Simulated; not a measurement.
# YTe, a composed functional: a self-consistent calculation at fixed positions

Program: an electronic-structure code (development build), plane waves with its own PAW datasets. The cell is a known structure type with other elements put in, at an estimated volume. It was generated, and needn't be a real material.

## Input

Lengths are in Å, energies in eV and positions fractional. Keys for the starting density, mixing and convergence are left out.

```yaml
crystal:
  lattice:
    - [0.0, 3.061932, 3.061932]
    - [3.061932, 0.0, 3.061932]
    - [3.061932, 3.061932, 0.0]
  atoms:
    - { symbol: "Y", position: [0.0, 0.0, 0.0] }
    - { symbol: Te, position: [0.5, 0.5, 0.5] }
kpoints:
  mp_grid: { grid: [3, 3, 3], shift: [0, 0, 0] }
magnetization:
  spin_polarized: false
scf:
  occupations: { method: fermi_dirac, width: 0.0382 }
hamiltonian:
  pseudopotentials: { kind: paw }
  xc:
    exchange: hjs_pbesol
    correlation: pbesol
    exx: { coeff: 0.176, omega: 0.3 }
basis:
  ecutwfc: 420
```

## Result

The hybrid ran on the mesh above. Its free energy and density were then corrected to a 5×5×5 mesh, by adding the change that a PBEsol run showed between the two meshes.

- Free energy: -10729.6131 eV per cell, -5364.8066 eV per atom (its zero depends on the PAW datasets)
- Valence electrons: 27
- k-points at the start of the run: 4
- Spin: not polarised

Electrons near each atom are the smooth valence density's integral over a sphere (radii in Å: Y 1.40, Te 1.40). The spheres may overlap, only waves up to 11 Å⁻¹ are summed, and the values aren't ionic charges.

| Atom | Electrons |
|---|---|
| Y 1 | 8.86 |
| Te 2 | 14.31 |

Long-wave Fourier components of the smooth valence density, as its integral over the cell times exp(-iG·r), in electrons:

| h k l | d, Å | Re | Im |
|---|---|---|---|
| 0 0 1 | 3.536 | -4.56 | 0.00 |
| 0 1 0 | 3.536 | -4.56 | 0.00 |
| 1 0 0 | 3.536 | -4.56 | 0.00 |
| 1 1 1 | 3.536 | -4.56 | 0.00 |
| 0 1 1 | 3.062 | 14.8 | 0.00 |
| 1 0 1 | 3.062 | 14.8 | 0.00 |
| 1 1 0 | 3.062 | 14.8 | 0.00 |
| 0 1 -1 | 2.165 | 9.92 | 0.00 |
| 1 0 -1 | 2.165 | 9.92 | 0.00 |
| 1 1 2 | 2.165 | 9.92 | 0.00 |
| 1 -1 0 | 2.165 | 9.92 | 0.00 |
| 1 2 1 | 2.165 | 9.92 | 0.00 |
| 2 1 1 | 2.165 | 9.92 | 0.00 |
| 1 1 -1 | 1.846 | -2.90 | 0.00 |

This state isn't known to be the ground state.
